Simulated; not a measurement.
# CsP3Zn4, r2SCAN: a self-consistent calculation at fixed positions

Program: an electronic-structure code (development build), plane waves with its own PAW datasets. The cell is a crystal's, with a point defect. It was generated, and needn't be a real material.

## Input

Lengths are in Å, energies in eV and positions fractional. Keys for the starting density, mixing and convergence are left out.

```yaml
crystal:
  lattice:
    - [4.019432, -0.022549, -0.022792]
    - [-0.022549, 3.93206, 0.05624]
    - [-0.057647, 0.142242, 10.10106]
  atoms:
    - { symbol: Cs, position: [0.989546, 0.859823, 0.497937] }
    - { symbol: P, position: [0.446298, 0.49869, 0.2751] }
    - { symbol: P, position: [0.539273, 0.531082, 0.717238] }
    - { symbol: Zn, position: [0.00811, 0.030083, 0.977645] }
    - { symbol: Zn, position: [0.053816, 0.501969, 0.180894] }
    - { symbol: Zn, position: [0.472834, 0.08541, 0.171426] }
    - { symbol: P, position: [0.039047, 0.557949, 0.873052] }
    - { symbol: Zn, position: [0.515079, 0.987854, 0.867721] }
kpoints:
  mp_grid: { grid: [5, 5, 2], shift: [0.0, 0.0, 0.0] }
magnetization:
  spin_polarized: false
scf:
  occupations: { method: fermi_dirac }
  lower_state_search: "off"
hamiltonian:
  pseudopotentials: { kind: paw }
  xc: r2scan
basis:
  ecutwfc: 500
```

## Result

- Free energy: -21263.0083 eV per cell, -2657.8760 eV per atom (its zero depends on the PAW datasets)
- Energy extrapolated to zero smearing: -21262.9768 eV per cell
- Valence electrons: 72
- k-points at the start of the run: 26
- Spin: not polarised

Electrons near each atom are the smooth valence density's integral over a sphere (radii in Å: Cs 1.40, P 1.39, Zn 1.40). The spheres may overlap, only waves up to 11 Å⁻¹ are summed, and the values aren't ionic charges.

| Atom | Electrons |
|---|---|
| Cs 1 | 6.73 |
| P 2 | 5.60 |
| P 3 | 4.43 |
| Zn 4 | 11.89 |
| Zn 5 | 11.87 |
| Zn 6 | 11.73 |
| P 7 | 4.66 |
| Zn 8 | 11.57 |

Long-wave Fourier components of the smooth valence density, as its integral over the cell times exp(-iG·r), in electrons:

| h k l | d, Å | Re | Im |
|---|---|---|---|
| 0 0 1 | 10.098 | 23.1 | -7.37 |
| 0 0 2 | 5.049 | -4.21 | -0.05 |
| 1 0 0 | 4.019 | 1.33 | -5.07 |
| 0 1 0 | 3.931 | 12.5 | -0.86 |
| 1 0 -1 | 3.748 | 6.70 | 1.11 |
| 1 0 1 | 3.720 | -5.15 | -6.38 |
| 0 1 1 | 3.699 | 6.46 | 1.80 |
| 0 1 -1 | 3.628 | 17.4 | -14.1 |
| 0 0 3 | 3.366 | -19.2 | 13.8 |
| 1 0 -2 | 3.162 | 18.6 | 5.75 |
| 0 1 2 | 3.145 | 10.3 | 12.6 |
| 1 0 2 | 3.127 | 11.9 | -0.50 |
| 0 1 -2 | 3.060 | 18.6 | -6.80 |
| 1 -1 0 | 2.826 | -10.4 | -1.76 |

This state isn't known to be the ground state.
